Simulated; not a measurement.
# Zn4P4Ca2, PBE: a self-consistent calculation at fixed positions

Program: an electronic-structure code (development build), plane waves with its own PAW datasets. The cell is strained, with displaced atoms. It was generated, and needn't be a real material.

## Input

Lengths are in Å, energies in eV and positions fractional. Keys for the starting density, mixing and convergence are left out.

```yaml
crystal:
  lattice:
    - [6.187226, 3.577356, -0.031919]
    - [-2.071748, 3.593533, -0.000705]
    - [2.031317, 3.568812, 6.927201]
  atoms:
    - { symbol: Zn, position: [0.311571, 0.716908, 0.653129] }
    - { symbol: Zn, position: [0.830587, 0.201653, 0.64377] }
    - { symbol: Zn, position: [0.133562, 0.848144, 0.377906] }
    - { symbol: Zn, position: [0.612097, 0.266203, 0.396351] }
    - { symbol: P, position: [0.0338, 0.323966, 0.279047] }
    - { symbol: P, position: [0.510035, 0.926973, 0.228658] }
    - { symbol: P, position: [0.473149, 0.178888, 0.724863] }
    - { symbol: P, position: [0.941599, 0.592983, 0.778014] }
    - { symbol: Ca, position: [0.985142, 0.004776, 0.016973] }
    - { symbol: Ca, position: [0.50392, 0.500356, 0.998115] }
kpoints:
  mp_grid: { grid: [3, 5, 3], shift: [0.5, 0.5, 0.5] }
magnetization:
  spin_polarized: false
scf:
  occupations: { method: fermi_dirac }
  lower_state_search: "off"
hamiltonian:
  pseudopotentials: { kind: paw }
  xc: pbe
basis:
  ecutwfc: 420
```

## Result

- Free energy: -19938.3568 eV per cell, -1993.8357 eV per atom (its zero depends on the PAW datasets)
- Energy extrapolated to zero smearing: -19938.3564 eV per cell
- Valence electrons: 88
- k-points at the start of the run: 23
- Spin: not polarised

Electrons near each atom are the smooth valence density's integral over a sphere (radii in Å: Zn 1.40, P 1.39, Ca 1.40). The spheres may overlap, only waves up to 11 Å⁻¹ are summed, and the values aren't ionic charges.

| Atom | Electrons |
|---|---|
| Zn 1 | 11.19 |
| Zn 2 | 11.29 |
| Zn 3 | 11.41 |
| Zn 4 | 11.21 |
| P 5 | 4.62 |
| P 6 | 4.53 |
| P 7 | 4.64 |
| P 8 | 4.56 |
| Ca 9 | 8.43 |
| Ca 10 | 8.52 |

Long-wave Fourier components of the smooth valence density, as its integral over the cell times exp(-iG·r), in electrons:

| h k l | d, Å | Re | Im |
|---|---|---|---|
| 0 0 1 | 6.943 | -12.8 | 2.46 |
| 1 0 0 | 6.378 | -0.21 | -0.40 |
| 1 0 1 | 6.332 | -1.47 | 1.36 |
| 0 1 0 | 3.975 | 5.55 | -4.07 |
| 0 1 1 | 3.974 | -5.15 | -2.52 |
| 1 0 -1 | 3.901 | 1.68 | 1.47 |
| 1 0 2 | 3.869 | -0.56 | 3.37 |
| 1 1 1 | 3.589 | -8.13 | 0.01 |
| 1 -1 0 | 3.586 | -13.4 | -4.82 |
| 2 0 1 | 3.573 | -8.04 | -4.09 |
| 0 0 2 | 3.472 | 0.71 | -0.39 |
| 1 1 0 | 3.195 | 37.2 | 3.64 |
| 1 -1 -1 | 3.191 | 36.9 | 11.8 |
| 2 0 0 | 3.189 | 8.75 | -2.01 |

This state isn't known to be the ground state.
